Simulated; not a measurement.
# As2O6Ca6B2, a composed functional: a self-consistent calculation at fixed positions

Program: an electronic-structure code (development build), plane waves with its own PAW datasets. The cell is a known structure type with other elements put in, at an estimated volume, with no exact symmetry. It was generated, and needn't be a real material.

## Input

Lengths are in Å, energies in eV and positions fractional. Keys for the starting density, mixing and convergence are left out.

```yaml
crystal:
  lattice:
    - [5.07736842, -0.0154162, 0.01128103]
    - [-2.55203483, 4.41872619, 0.00419831]
    - [0.0277656, 0.02796304, 12.48234076]
  atoms:
    - { symbol: As, position: [0.001943, 0.992476, 0.000337] }
    - { symbol: As, position: [0.001876, 0.983621, 0.506324] }
    - { symbol: O, position: [0.531068, 0.042226, 0.24775] }
    - { symbol: O, position: [0.483973, 0.525074, 0.749005] }
    - { symbol: O, position: [0.947931, 0.471783, 0.250733] }
    - { symbol: O, position: [0.483146, 0.955307, 0.749827] }
    - { symbol: O, position: [0.53103, 0.478983, 0.248704] }
    - { symbol: O, position: [0.061739, 0.522364, 0.749861] }
    - { symbol: Ca, position: [0.338719, 0.682497, 0.098818] }
    - { symbol: Ca, position: [0.662878, 0.338614, 0.599578] }
    - { symbol: Ca, position: [0.340375, 0.683378, 0.398467] }
    - { symbol: Ca, position: [0.667127, 0.326403, 0.899736] }
    - { symbol: B, position: [0.339142, 0.66968, 0.750344] }
    - { symbol: B, position: [0.654903, 0.324248, 0.245396] }
    - { symbol: Ca, position: [0.020274, 0.997167, 0.251494] }
    - { symbol: Ca, position: [0.991497, 0.991538, 0.746157] }
kpoints:
  mp_grid: { grid: [4, 4, 2], shift: [0.0, 0.5, 0.5] }
magnetization:
  spin_polarized: false
scf:
  occupations: { method: fermi_dirac, width: 0.0159 }
  lower_state_search: "off"
hamiltonian:
  pseudopotentials: { kind: paw }
  xc: { exchange: { slater: 0.63, b88: 0.37 }, correlation: lda }
basis:
  ecutwfc: 420
```

## Result

- Free energy: -24142.4311 eV per cell, -1508.9019 eV per atom (its zero depends on the PAW datasets)
- Energy extrapolated to zero smearing: -24142.4311 eV per cell
- Valence electrons: 132
- k-points at the start of the run: 16
- Spin: not polarised

Electrons near each atom are the smooth valence density's integral over a sphere (radii in Å: As 1.40, O 0.95, Ca 1.40, B 1.15). The spheres may overlap, only waves up to 11 Å⁻¹ are summed, and the values aren't ionic charges.

| Atom | Electrons |
|---|---|
| As 1 | 14.08 |
| As 2 | 14.09 |
| O 3 | 6.01 |
| O 4 | 5.97 |
| O 5 | 5.95 |
| O 6 | 5.99 |
| O 7 | 6.01 |
| O 8 | 6.03 |
| Ca 9 | 8.40 |
| Ca 10 | 8.41 |
| Ca 11 | 8.39 |
| Ca 12 | 8.39 |
| B 13 | 7.25 |
| B 14 | 7.17 |
| Ca 15 | 8.49 |
| Ca 16 | 8.50 |

Long-wave Fourier components of the smooth valence density, as its integral over the cell times exp(-iG·r), in electrons:

| h k l | d, Å | Re | Im |
|---|---|---|---|
| 0 0 1 | 12.482 | -0.08 | 0.54 |
| 0 0 2 | 6.241 | -18.3 | -1.72 |
| 1 -1 0 | 4.412 | 11.4 | -3.03 |
| 0 1 0 | 4.411 | 13.6 | 3.04 |
| 1 0 0 | 4.389 | 11.1 | 0.01 |
| 0 1 1 | 4.165 | 5.43 | -1.23 |
| 1 -1 1 | 4.162 | 2.75 | 2.28 |
| 0 0 3 | 4.161 | 0.73 | 1.38 |
| 1 -1 -1 | 4.158 | -4.32 | -0.32 |
| 0 1 -1 | 4.153 | -4.99 | -0.58 |
| 1 0 1 | 4.148 | -5.75 | 0.49 |
| 1 0 -1 | 4.133 | 5.31 | -0.46 |
| 0 1 2 | 3.610 | 18.1 | 0.66 |
| 1 -1 2 | 3.606 | 16.9 | -3.60 |

This state isn't known to be the ground state.
